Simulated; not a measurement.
# NdTl2O4Cl, PBE: a self-consistent calculation at fixed positions

Program: an electronic-structure code (development build), plane waves with its own PAW datasets. The cell is a known structure type with other elements put in, then strained and with its atoms displaced. It was generated, and needn't be a real material.

## Input

Lengths are in Å, energies in eV and positions fractional. Keys for the starting density, mixing and convergence are left out.

```yaml
crystal:
  lattice:
    - [4.039489, -0.102529, 0.072182]
    - [-0.102529, 4.004169, 0.001002]
    - [0.166015, 0.002305, 8.84954]
  atoms:
    - { symbol: Nd, position: [0.961666, 0.985519, 0.995318] }
    - { symbol: Tl, position: [0.52324, 0.494869, 0.708624] }
    - { symbol: Tl, position: [0.517421, 0.504535, 0.290228] }
    - { symbol: O, position: [0.517323, 0.038063, 0.848746] }
    - { symbol: O, position: [0.970453, 0.475089, 0.832588] }
    - { symbol: O, position: [0.508267, 0.002718, 0.176429] }
    - { symbol: O, position: [0.965795, 0.507227, 0.165418] }
    - { symbol: Cl, position: [0.981288, 0.011902, 0.500667] }
kpoints:
  mp_grid: { grid: [5, 5, 2], shift: [0.5, 0.0, 0.5] }
magnetization:
  spin_polarized: false
scf:
  occupations: { method: fermi_dirac }
  lower_state_search: "off"
hamiltonian:
  pseudopotentials: { kind: paw }
  xc: pbe
basis:
  ecutwfc: 420
```

## Result

- Free energy: -33567.6415 eV per cell, -4195.9552 eV per atom (its zero depends on the PAW datasets)
- Energy extrapolated to zero smearing: -33567.3890 eV per cell
- Valence electrons: 71
- k-points at the start of the run: 25
- Spin: not polarised

Electrons near each atom are the smooth valence density's integral over a sphere (radii in Å: Nd 1.40, Tl 1.40, O 0.95, Cl 1.28). The spheres may overlap, only waves up to 11 Å⁻¹ are summed, and the values aren't ionic charges.

| Atom | Electrons |
|---|---|
| Nd 1 | 11.44 |
| Tl 2 | 11.19 |
| Tl 3 | 11.23 |
| O 4 | 5.58 |
| O 5 | 5.57 |
| O 6 | 5.56 |
| O 7 | 5.58 |
| Cl 8 | 6.10 |

Long-wave Fourier components of the smooth valence density, as its integral over the cell times exp(-iG·r), in electrons:

| h k l | d, Å | Re | Im |
|---|---|---|---|
| 0 0 1 | 8.845 | 11.8 | -0.07 |
| 0 0 2 | 4.423 | -12.0 | 1.09 |
| 1 0 0 | 4.034 | -4.26 | 7.77 |
| 0 1 0 | 4.000 | -4.07 | -1.47 |
| 1 0 1 | 3.722 | 7.03 | 3.09 |
| 0 1 1 | 3.647 | 10.0 | -0.19 |
| 0 1 -1 | 3.642 | 5.63 | 0.32 |
| 1 0 -1 | 3.620 | 7.74 | 1.57 |
| 1 0 2 | 3.036 | 21.6 | -0.97 |
| 0 1 2 | 2.970 | 23.5 | 2.06 |
| 0 1 -2 | 2.964 | 20.5 | -0.14 |
| 0 0 3 | 2.948 | -5.15 | 2.66 |
| 1 0 -2 | 2.927 | 20.9 | -0.42 |
| 1 -1 0 | 2.916 | 5.21 | -1.78 |

This state isn't known to be the ground state.
